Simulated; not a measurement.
# Mg2Al4O8H8Ru2Ni4, r2SCAN: a self-consistent calculation at fixed positions

Program: an electronic-structure code (development build), plane waves with its own PAW datasets. The cell is a stack of two films. It was generated, and needn't be a real material.

## Input

Lengths are in Å, energies in eV and positions fractional. Keys for the starting density, mixing and convergence are left out.

```yaml
crystal:
  lattice:
    - [5.123798, -0.017995, -0.034243]
    - [-1.440935, 4.993013, -0.007176]
    - [-0.070907, -0.035065, 10.581634]
  atoms:
    - { symbol: Mg, position: [0.659468, 0.821664, 0.127224] }
    - { symbol: Mg, position: [0.013183, 0.489575, 0.238383] }
    - { symbol: Al, position: [0.522343, 0.51105, 0.424377] }
    - { symbol: Al, position: [0.99834, 0.039224, 0.422902] }
    - { symbol: Al, position: [0.344411, 0.16671, 0.183549] }
    - { symbol: Al, position: [0.477636, 0.99788, 0.422497] }
    - { symbol: O, position: [0.167671, 0.855062, 0.285133] }
    - { symbol: O, position: [0.980196, 0.001753, 0.053938] }
    - { symbol: O, position: [0.98002, 0.485322, 0.042655] }
    - { symbol: O, position: [0.496207, 0.987199, 0.055684] }
    - { symbol: O, position: [0.70242, 0.346568, 0.292107] }
    - { symbol: O, position: [0.512176, 0.514345, 0.076211] }
    - { symbol: O, position: [0.15936, 0.324409, 0.29538] }
    - { symbol: O, position: [0.690166, 0.842336, 0.29972] }
    - { symbol: H, position: [0.924873, 0.001907, 0.750251] }
    - { symbol: H, position: [0.447175, 0.538355, 0.564924] }
    - { symbol: H, position: [0.929009, 0.535442, 0.560237] }
    - { symbol: H, position: [0.410269, 0.005553, 0.747605] }
    - { symbol: Ru, position: [0.153497, 0.823537, 0.802209] }
    - { symbol: Ru, position: [0.6458, 0.523575, 0.932803] }
    - { symbol: H, position: [0.179401, 0.630663, 0.724414] }
    - { symbol: H, position: [0.662616, 0.918194, 0.573344] }
    - { symbol: H, position: [0.652905, 0.361878, 0.823029] }
    - { symbol: H, position: [0.180287, 0.006209, 0.925492] }
    - { symbol: Ni, position: [0.13525, 0.323119, 0.840986] }
    - { symbol: Ni, position: [0.678602, 0.020353, 0.87422] }
    - { symbol: Ni, position: [0.644909, 0.685677, 0.717069] }
    - { symbol: Ni, position: [0.165233, 0.848344, 0.58068] }
kpoints:
  mp_grid: { grid: [4, 4, 2], shift: [0.5, 0.0, 0.5] }
magnetization:
  spin_polarized: false
scf:
  occupations: { method: fermi_dirac, width: 0.0379 }
  lower_state_search: "off"
hamiltonian:
  pseudopotentials: { kind: paw }
  xc: r2scan
basis:
  ecutwfc: 500
```

## Result

- Free energy: -45836.9797 eV per cell, -1637.0350 eV per atom (its zero depends on the PAW datasets)
- Energy extrapolated to zero smearing: -45836.9473 eV per cell
- Valence electrons: 192
- k-points at the start of the run: 16
- Spin: not polarised

Electrons near each atom are the smooth valence density's integral over a sphere (radii in Å: Mg 1.40, Al 1.40, O 0.95, H 0.66, Ru 1.40, Ni 1.38). The spheres may overlap, only waves up to 11 Å⁻¹ are summed, and the values aren't ionic charges.

| Atom | Electrons |
|---|---|
| Mg 1 | 12.68 |
| Mg 2 | 12.77 |
| Al 3 | 2.35 |
| Al 4 | 2.51 |
| Al 5 | 2.93 |
| Al 6 | 2.57 |
| O 7 | 5.81 |
| O 8 | 5.54 |
| O 9 | 5.49 |
| O 10 | 5.85 |
| O 11 | 5.82 |
| O 12 | 6.03 |
| O 13 | 6.13 |
| O 14 | 5.77 |
| H 15 | 0.67 |
| H 16 | 0.70 |
| H 17 | 0.58 |
| H 18 | 0.77 |
| Ru 19 | 16.01 |
| Ru 20 | 16.13 |
| H 21 | 0.98 |
| H 22 | 0.59 |
| H 23 | 0.85 |
| H 24 | 0.65 |
| Ni 25 | 17.38 |
| Ni 26 | 17.62 |
| Ni 27 | 17.59 |
| Ni 28 | 17.87 |

Long-wave Fourier components of the smooth valence density, as its integral over the cell times exp(-iG·r), in electrons:

| h k l | d, Å | Re | Im |
|---|---|---|---|
| 0 0 1 | 10.581 | 37.5 | 25.6 |
| 0 0 2 | 5.290 | -25.3 | 17.8 |
| 0 1 0 | 4.988 | 3.86 | 31.4 |
| 1 0 0 | 4.918 | 4.89 | 8.23 |
| 0 1 -1 | 4.523 | 8.92 | -22.0 |
| 0 1 1 | 4.500 | -21.8 | -5.24 |
| 1 0 -1 | 4.485 | -14.9 | 25.8 |
| 1 0 1 | 4.434 | -5.14 | 20.1 |
| 1 -1 0 | 4.129 | 6.33 | 5.09 |
| 1 -1 -1 | 3.855 | 5.55 | 9.87 |
| 1 -1 1 | 3.837 | 7.48 | 30.9 |
| 0 1 -2 | 3.641 | -22.4 | -3.78 |
| 1 0 -2 | 3.629 | -5.49 | -1.67 |
| 0 1 2 | 3.617 | 38.6 | -7.89 |

This state isn't known to be the ground state.
